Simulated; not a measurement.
# Cl4Cd2, PBE: a self-consistent calculation at fixed positions

Program: an electronic-structure code (development build), plane waves with its own PAW datasets. The cell is a known structure type with other elements put in, at an estimated volume. It was generated, and needn't be a real material.

## Input

Lengths are in Å, energies in eV and positions fractional. Keys for the starting density, mixing and convergence are left out.

```yaml
crystal:
  lattice:
    - [1.941225, 3.362299, 0.0]
    - [-1.941225, 3.362299, 0.0]
    - [0.0, 0.0, 12.237755]
  atoms:
    - { symbol: Cl, position: [0.3333, 0.3334, 0.0] }
    - { symbol: Cl, position: [0.6666, 0.6667, 0.5] }
    - { symbol: Cd, position: [0.3333, 0.3334, 0.375] }
    - { symbol: Cd, position: [0.6666, 0.6667, 0.875] }
    - { symbol: Cl, position: [0.0, 0.0, 0.25] }
    - { symbol: Cl, position: [0.0, 0.0, 0.75] }
kpoints:
  mp_grid: { grid: [5, 5, 2], shift: [0.0, 0.0, 0.0] }
magnetization:
  spin_polarized: false
scf:
  occupations: { method: fermi_dirac }
  lower_state_search: "off"
hamiltonian:
  pseudopotentials: { kind: paw }
  xc: pbe
basis:
  ecutwfc: 420
```

## Result

- Free energy: -20833.4182 eV per cell, -3472.2364 eV per atom (its zero depends on the PAW datasets)
- Energy extrapolated to zero smearing: -20833.4182 eV per cell
- Valence electrons: 68
- k-points at the start of the run: 18
- Spin: not polarised

Electrons near each atom are the smooth valence density's integral over a sphere (radii in Å: Cl 1.28, Cd 1.40). The spheres may overlap, only waves up to 11 Å⁻¹ are summed, and the values aren't ionic charges.

| Atom | Electrons |
|---|---|
| Cl 1 | 6.17 |
| Cl 2 | 6.17 |
| Cd 3 | 18.50 |
| Cd 4 | 18.50 |
| Cl 5 | 6.17 |
| Cl 6 | 6.17 |

Long-wave Fourier components of the smooth valence density, as the integral over the cell of the density times exp(-iG·r), in electrons:

| h k l | d, Å | Re | Im |
|---|---|---|---|
| 0 0 2 | 6.119 | 0.00 | 35.5 |
| 0 1 0 | 3.362 | -10.3 | 0.01 |
| 1 0 0 | 3.362 | -10.3 | -0.01 |
| 1 1 0 | 3.362 | -10.3 | 0.00 |
| 0 1 1 | 3.242 | -17.2 | 10.5 |
| 0 1 -1 | 3.242 | 17.2 | 10.5 |
| 1 0 1 | 3.242 | -17.2 | 10.5 |
| 1 0 -1 | 3.242 | 17.2 | 10.5 |
| 1 1 1 | 3.242 | 17.2 | -10.5 |
| 1 1 -1 | 3.242 | -17.2 | -10.5 |
| 0 0 4 | 3.059 | -12.9 | 0.00 |
| 0 1 2 | 2.947 | -10.2 | -13.2 |
| 0 1 -2 | 2.947 | -10.2 | 13.2 |
| 1 0 2 | 2.947 | -10.2 | -13.2 |

This state isn't known to be the ground state.
